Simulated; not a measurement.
# PrNi2, PBEsol: a self-consistent calculation at fixed positions

Program: an electronic-structure code (development build), plane waves with its own PAW datasets. The cell is a known structure type with other elements put in, at an estimated volume. It was generated, and needn't be a real material.

## Input

Lengths are in Å, energies in eV and positions fractional. Keys for the starting density, mixing and convergence are left out.

```yaml
crystal:
  lattice:
    - [0.0, 3.97313291, 0.0]
    - [3.97313291, 0.0, 0.0]
    - [1.98656645, 1.98656645, -4.82911367]
  atoms:
    - { symbol: Pr, position: [0.0, 0.0, 0.0] }
    - { symbol: Ni, position: [0.75, 0.25, 0.5] }
    - { symbol: Ni, position: [0.25, 0.75, 0.5] }
kpoints:
  mp_grid: { grid: [5, 5, 4], shift: [0.0, 0.0, 0.5] }
magnetization:
  spin_polarized: false
scf:
  occupations: { method: cold, width: 0.1028 }
  lower_state_search: "off"
hamiltonian:
  pseudopotentials: { kind: paw }
  xc: pbesol
basis:
  ecutwfc: 420
```

## Result

- Free energy: -18448.8855 eV per cell, -6149.6285 eV per atom (its zero depends on the PAW datasets)
- Energy extrapolated to zero smearing: -18448.8637 eV per cell
- Valence electrons: 49
- k-points at the start of the run: 30
- Spin: not polarised

Electrons near each atom are the smooth valence density's integral over a sphere (radii in Å: Pr 1.40, Ni 1.38). The spheres may overlap, only waves up to 11 Å⁻¹ are summed, and the values aren't ionic charges.

| Atom | Electrons |
|---|---|
| Pr 1 | 10.34 |
| Ni 2 | 17.15 |
| Ni 3 | 17.15 |

Long-wave Fourier components of the smooth valence density, as its integral over the cell times exp(-iG·r), in electrons:

| h k l | d, Å | Re | Im |
|---|---|---|---|
| 0 0 1 | 4.829 | -23.2 | 0.00 |
| 0 1 0 | 3.674 | 7.09 | 0.00 |
| 0 1 1 | 3.674 | 7.09 | 0.00 |
| 1 0 0 | 3.674 | 7.09 | 0.00 |
| 1 0 1 | 3.674 | 7.09 | 0.00 |
| 1 1 1 | 2.809 | -21.0 | 0.00 |
| 1 -1 0 | 2.809 | -21.0 | 0.00 |
| 0 1 2 | 2.501 | 4.16 | 0.00 |
| 0 1 -1 | 2.501 | 4.16 | 0.00 |
| 1 0 2 | 2.501 | 4.16 | 0.00 |
| 1 0 -1 | 2.501 | 4.16 | 0.00 |
| 1 1 0 | 2.428 | 28.1 | 0.00 |
| 1 -1 1 | 2.428 | 28.0 | 0.00 |
| 1 -1 -1 | 2.428 | 28.0 | 0.00 |

This state isn't known to be the ground state.
